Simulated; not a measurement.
# Rb2I6Pt, BLYP: a self-consistent calculation at fixed positions

Program: an electronic-structure code (development build), plane waves with its own PAW datasets. The cell is strained, with displaced atoms. It was generated, and needn't be a real material.

## Input

Lengths are in Å, energies in eV and positions fractional. Keys for the starting density, mixing and convergence are left out.

```yaml
crystal:
  lattice:
    - [0.068018, 5.171145, 5.352879]
    - [5.556728, -0.034422, 5.455318]
    - [5.56377, 5.280627, -0.041464]
  atoms:
    - { symbol: Rb, position: [0.304575, 0.268671, 0.183358] }
    - { symbol: Rb, position: [0.758909, 0.747984, 0.771738] }
    - { symbol: I, position: [0.284138, 0.235395, 0.696422] }
    - { symbol: I, position: [0.757745, 0.720707, 0.219843] }
    - { symbol: I, position: [0.770414, 0.220747, 0.251768] }
    - { symbol: I, position: [0.222233, 0.775496, 0.802354] }
    - { symbol: I, position: [0.214621, 0.779433, 0.241775] }
    - { symbol: I, position: [0.781587, 0.222307, 0.778462] }
    - { symbol: Pt, position: [0.9799, 0.005022, 0.0043] }
kpoints:
  mp_grid: { grid: [3, 3, 3], shift: [0.0, 0.0, 0.5] }
magnetization:
  spin_polarized: false
scf:
  occupations: { method: gaussian, width: 0.1311 }
  lower_state_search: "off"
hamiltonian:
  pseudopotentials: { kind: paw }
  xc: blyp
basis:
  ecutwfc: 420
```

## Result

- Free energy: -64294.8276 eV per cell, -7143.8697 eV per atom (its zero depends on the PAW datasets)
- Energy extrapolated to zero smearing: -64294.8189 eV per cell
- Valence electrons: 138
- k-points at the start of the run: 14
- Spin: not polarised

Electrons near each atom are the smooth valence density's integral over a sphere (radii in Å: Rb 1.40, I 1.40, Pt 1.40). The spheres may overlap, only waves up to 11 Å⁻¹ are summed, and the values aren't ionic charges.

| Atom | Electrons |
|---|---|
| Rb 1 | 7.47 |
| Rb 2 | 7.46 |
| I 3 | 15.09 |
| I 4 | 15.11 |
| I 5 | 15.20 |
| I 6 | 15.32 |
| I 7 | 15.26 |
| I 8 | 15.51 |
| Pt 9 | 17.64 |

Long-wave Fourier components of the smooth valence density, as the integral over the cell of the density times exp(-iG·r), in electrons:

| h k l | d, Å | Re | Im |
|---|---|---|---|
| 0 0 1 | 6.292 | 25.6 | -1.43 |
| 0 1 0 | 6.279 | 23.9 | -0.60 |
| 1 1 1 | 6.222 | 22.7 | -0.23 |
| 1 0 0 | 6.120 | 21.7 | 2.84 |
| 0 1 1 | 5.526 | 30.0 | 11.4 |
| 1 1 0 | 5.423 | 30.9 | 5.75 |
| 1 0 1 | 5.241 | 30.6 | 3.21 |
| 1 2 1 | 3.893 | 2.92 | -9.69 |
| 1 0 -1 | 3.849 | 1.19 | 5.36 |
| 1 1 2 | 3.830 | -1.34 | 22.8 |
| 0 1 -1 | 3.821 | -0.53 | 3.99 |
| 1 -1 0 | 3.776 | 1.05 | -6.53 |
| 2 1 1 | 3.719 | 0.21 | -5.60 |
| 1 2 2 | 3.325 | 5.43 | 2.61 |

This state isn't known to be the ground state.
